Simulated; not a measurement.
# Se4Sc4, PBE: a self-consistent calculation at fixed positions

Program: an electronic-structure code (development build), plane waves with its own PAW datasets. The cell is strained, with displaced atoms. It was generated, and needn't be a real material.

## Input

Lengths are in Å, energies in eV and positions fractional. Keys for the starting density, mixing and convergence are left out.

```yaml
crystal:
  lattice:
    - [-5.453618, -0.002169, 0.055267]
    - [-0.055267, 0.002623, 5.446693]
    - [-2.752274, 5.417337, 2.753603]
  atoms:
    - { symbol: Se, position: [0.306536, 0.225137, 0.476624] }
    - { symbol: Se, position: [0.759839, 0.752036, 0.50629] }
    - { symbol: Se, position: [0.026134, 0.46897, 0.029064] }
    - { symbol: Se, position: [0.52386, 0.031742, 0.011539] }
    - { symbol: Sc, position: [0.022103, 0.001048, 0.979794] }
    - { symbol: Sc, position: [0.530019, 0.484401, 0.986564] }
    - { symbol: Sc, position: [0.236324, 0.727566, 0.512257] }
    - { symbol: Sc, position: [0.739464, 0.268364, 0.48685] }
kpoints:
  mp_grid: { grid: [4, 4, 4], shift: [0.0, 0.5, 0.5] }
magnetization:
  spin_polarized: false
scf:
  occupations: { method: fermi_dirac }
  lower_state_search: "off"
hamiltonian:
  pseudopotentials: { kind: paw }
  xc: pbe
basis:
  ecutwfc: 420
```

## Result

- Free energy: -30431.2079 eV per cell, -3803.9010 eV per atom (its zero depends on the PAW datasets)
- Energy extrapolated to zero smearing: -30431.1173 eV per cell
- Valence electrons: 108
- k-points at the start of the run: 32
- Spin: not polarised

Electrons near each atom are the smooth valence density's integral over a sphere (radii in Å: Se 1.40, Sc 1.40). The spheres may overlap, only waves up to 11 Å⁻¹ are summed, and the values aren't ionic charges.

| Atom | Electrons |
|---|---|
| Se 1 | 15.33 |
| Se 2 | 15.27 |
| Se 3 | 15.31 |
| Se 4 | 15.30 |
| Sc 5 | 9.57 |
| Sc 6 | 9.78 |
| Sc 7 | 9.61 |
| Sc 8 | 9.76 |

Long-wave Fourier components of the smooth valence density, as the integral over the cell of the density times exp(-iG·r), in electrons:

| h k l | d, Å | Re | Im |
|---|---|---|---|
| 0 0 1 | 5.417 | -0.16 | -3.21 |
| 1 0 0 | 4.872 | -3.71 | 1.09 |
| 1 0 1 | 4.869 | 2.21 | -0.95 |
| 0 1 1 | 4.868 | -4.39 | -4.97 |
| 0 1 0 | 4.864 | 0.11 | -6.15 |
| 1 1 1 | 3.893 | 1.24 | 3.39 |
| 1 -1 0 | 3.815 | -1.06 | -7.11 |
| 1 1 2 | 3.162 | -16.7 | 12.3 |
| 1 1 0 | 3.161 | -18.1 | 6.26 |
| 1 -1 -1 | 3.121 | -16.7 | 4.32 |
| 1 -1 1 | 3.117 | -16.6 | 10.6 |
| 1 0 -1 | 3.012 | 3.92 | -0.35 |
| 0 1 2 | 3.011 | 5.75 | -0.96 |
| 1 0 2 | 3.010 | -2.18 | -1.74 |

This state isn't known to be the ground state.
